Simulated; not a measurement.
# Ba2BiYBr6, PBE0: a self-consistent calculation at fixed positions

Program: an electronic-structure code (development build), plane waves with its own PAW datasets. The cell is a known structure type with other elements put in, at an estimated volume. It was generated, and needn't be a real material.

## Input

Lengths are in Å, energies in eV and positions fractional. Keys for the starting density, mixing and convergence are left out.

```yaml
crystal:
  lattice:
    - [0.0, 5.182454, 5.182454]
    - [5.182454, 0.0, 5.182454]
    - [5.182454, 5.182454, 0.0]
  atoms:
    - { symbol: Ba, position: [0.25, 0.25, 0.25] }
    - { symbol: Ba, position: [0.75, 0.75, 0.75] }
    - { symbol: Bi, position: [0.0, 0.0, 0.0] }
    - { symbol: "Y", position: [0.5, 0.5, 0.5] }
    - { symbol: Br, position: [0.754, 0.246, 0.246] }
    - { symbol: Br, position: [0.246, 0.754, 0.246] }
    - { symbol: Br, position: [0.246, 0.754, 0.754] }
    - { symbol: Br, position: [0.754, 0.246, 0.754] }
    - { symbol: Br, position: [0.246, 0.246, 0.754] }
    - { symbol: Br, position: [0.754, 0.754, 0.246] }
kpoints:
  mp_grid: { grid: [2, 2, 2], shift: [0, 0, 0] }
magnetization:
  spin_polarized: false
scf:
  occupations: { method: cold, width: 0.0676 }
hamiltonian:
  pseudopotentials: { kind: paw }
  xc: pbe0
basis:
  ecutwfc: 420
```

## Result

The hybrid ran on the mesh above. Its free energy and density were then corrected to a 3×3×3 mesh, by adding the change that a PBE run showed between the two meshes.

- Free energy: -44869.1515 eV per cell, -4486.9151 eV per atom (its zero depends on the PAW datasets)
- Valence electrons: 88
- k-points at the start of the run: 3
- Spin: not polarised

Electrons near each atom are the smooth valence density's integral over a sphere (radii in Å: Ba 1.40, Bi 1.40, Y 1.40, Br 1.40). The spheres may overlap, only waves up to 11 Å⁻¹ are summed, and the values aren't ionic charges.

| Atom | Electrons |
|---|---|
| Ba 1 | 7.34 |
| Ba 2 | 7.34 |
| Bi 3 | 13.18 |
| Y 4 | 9.29 |
| Br 5 | 6.30 |
| Br 6 | 6.30 |
| Br 7 | 6.30 |
| Br 8 | 6.30 |
| Br 9 | 6.30 |
| Br 10 | 6.30 |

Long-wave Fourier components of the smooth valence density, as its integral over the cell times exp(-iG·r), in electrons:

| h k l | d, Å | Re | Im |
|---|---|---|---|
| 0 1 0 | 5.984 | 4.36 | 0.00 |
| 1 0 0 | 5.984 | 4.36 | 0.00 |
| 1 1 1 | 5.984 | 4.36 | 0.00 |
| 0 0 1 | 5.984 | 4.36 | 0.00 |
| 0 1 1 | 5.183 | 17.3 | 0.00 |
| 1 0 1 | 5.183 | 17.3 | 0.00 |
| 1 1 0 | 5.183 | 17.3 | 0.00 |
| 1 -1 0 | 3.664 | 17.4 | 0.00 |
| 1 2 1 | 3.664 | 17.4 | 0.00 |
| 2 1 1 | 3.664 | 17.4 | 0.00 |
| 0 1 -1 | 3.664 | 17.4 | 0.00 |
| 1 0 -1 | 3.664 | 17.4 | 0.00 |
| 1 1 2 | 3.664 | 17.4 | 0.00 |
| 0 2 1 | 3.125 | 2.52 | 0.00 |

This state isn't known to be the ground state.
